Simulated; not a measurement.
# Hg2Tl4S8, a composed functional: a self-consistent calculation at fixed positions

Program: an electronic-structure code (development build), plane waves with its own PAW datasets. The cell is a known structure type with other elements put in, then strained and with its atoms displaced. It was generated, and needn't be a real material.

## Input

Lengths are in Å, energies in eV and positions fractional. Keys for the starting density, mixing and convergence are left out.

```yaml
crystal:
  lattice:
    - [0.060583, 3.996405, -0.007241]
    - [6.523903, -1.892481, 0.040883]
    - [-0.459085, 2.013328, -12.508803]
  atoms:
    - { symbol: Hg, position: [0.934216, 0.019951, 0.986844] }
    - { symbol: Hg, position: [0.006285, 0.496299, 0.505276] }
    - { symbol: Tl, position: [0.247491, 0.108761, 0.640395] }
    - { symbol: Tl, position: [0.79019, 0.88902, 0.368427] }
    - { symbol: Tl, position: [0.374322, 0.605106, 0.857882] }
    - { symbol: Tl, position: [0.671368, 0.395115, 0.142627] }
    - { symbol: S, position: [0.719316, 0.346523, 0.940289] }
    - { symbol: S, position: [0.387137, 0.723886, 0.047211] }
    - { symbol: S, position: [0.941596, 0.82097, 0.826609] }
    - { symbol: S, position: [0.004863, 0.170168, 0.171192] }
    - { symbol: S, position: [0.648449, 0.759908, 0.540334] }
    - { symbol: S, position: [0.353432, 0.166789, 0.446827] }
    - { symbol: S, position: [0.890061, 0.440552, 0.687181] }
    - { symbol: S, position: [0.106077, 0.62853, 0.333205] }
kpoints:
  mp_grid: { grid: [5, 3, 2], shift: [0.0, 0.5, 0.5] }
magnetization:
  spin_polarized: false
scf:
  occupations: { method: cold, width: 0.0534 }
  lower_state_search: "off"
hamiltonian:
  pseudopotentials: { kind: paw }
  xc: { exchange: { slater: 0.33, pbe: 0.67 }, correlation: pbe }
basis:
  ecutwfc: 420
```

## Result

- Free energy: -79712.5461 eV per cell, -5693.7533 eV per atom (its zero depends on the PAW datasets)
- Energy extrapolated to zero smearing: -79712.5458 eV per cell
- Valence electrons: 140
- k-points at the start of the run: 15
- Spin: not polarised

Electrons near each atom are the smooth valence density's integral over a sphere (radii in Å: Hg 1.40, Tl 1.40, S 1.32). The spheres may overlap, only waves up to 11 Å⁻¹ are summed, and the values aren't ionic charges.

| Atom | Electrons |
|---|---|
| Hg 1 | 18.66 |
| Hg 2 | 18.75 |
| Tl 3 | 11.18 |
| Tl 4 | 11.38 |
| Tl 5 | 11.38 |
| Tl 6 | 11.29 |
| S 7 | 5.20 |
| S 8 | 5.20 |
| S 9 | 5.41 |
| S 10 | 5.30 |
| S 11 | 5.33 |
| S 12 | 5.20 |
| S 13 | 5.21 |
| S 14 | 5.33 |

Long-wave Fourier components of the smooth valence density, as its integral over the cell times exp(-iG·r), in electrons:

| h k l | d, Å | Re | Im |
|---|---|---|---|
| 0 0 1 | 12.502 | -0.65 | 3.01 |
| 0 1 0 | 6.545 | -5.03 | 0.95 |
| 0 0 2 | 6.251 | 31.9 | 3.86 |
| 0 1 -1 | 5.909 | 15.1 | -1.30 |
| 0 1 1 | 5.695 | 10.3 | -4.61 |
| 0 1 -2 | 4.625 | 26.6 | -4.15 |
| 0 1 2 | 4.423 | -20.9 | 3.18 |
| 0 0 3 | 4.167 | -2.43 | 2.34 |
| 1 0 0 | 3.815 | 25.1 | 8.90 |
| 1 0 1 | 3.804 | 6.41 | 8.12 |
| 1 -1 1 | 3.754 | 16.2 | 11.8 |
| 1 -1 0 | 3.736 | 7.09 | 5.42 |
| 0 1 -3 | 3.589 | 36.9 | -0.19 |
| 1 0 -1 | 3.511 | -20.1 | 9.07 |

This state isn't known to be the ground state.
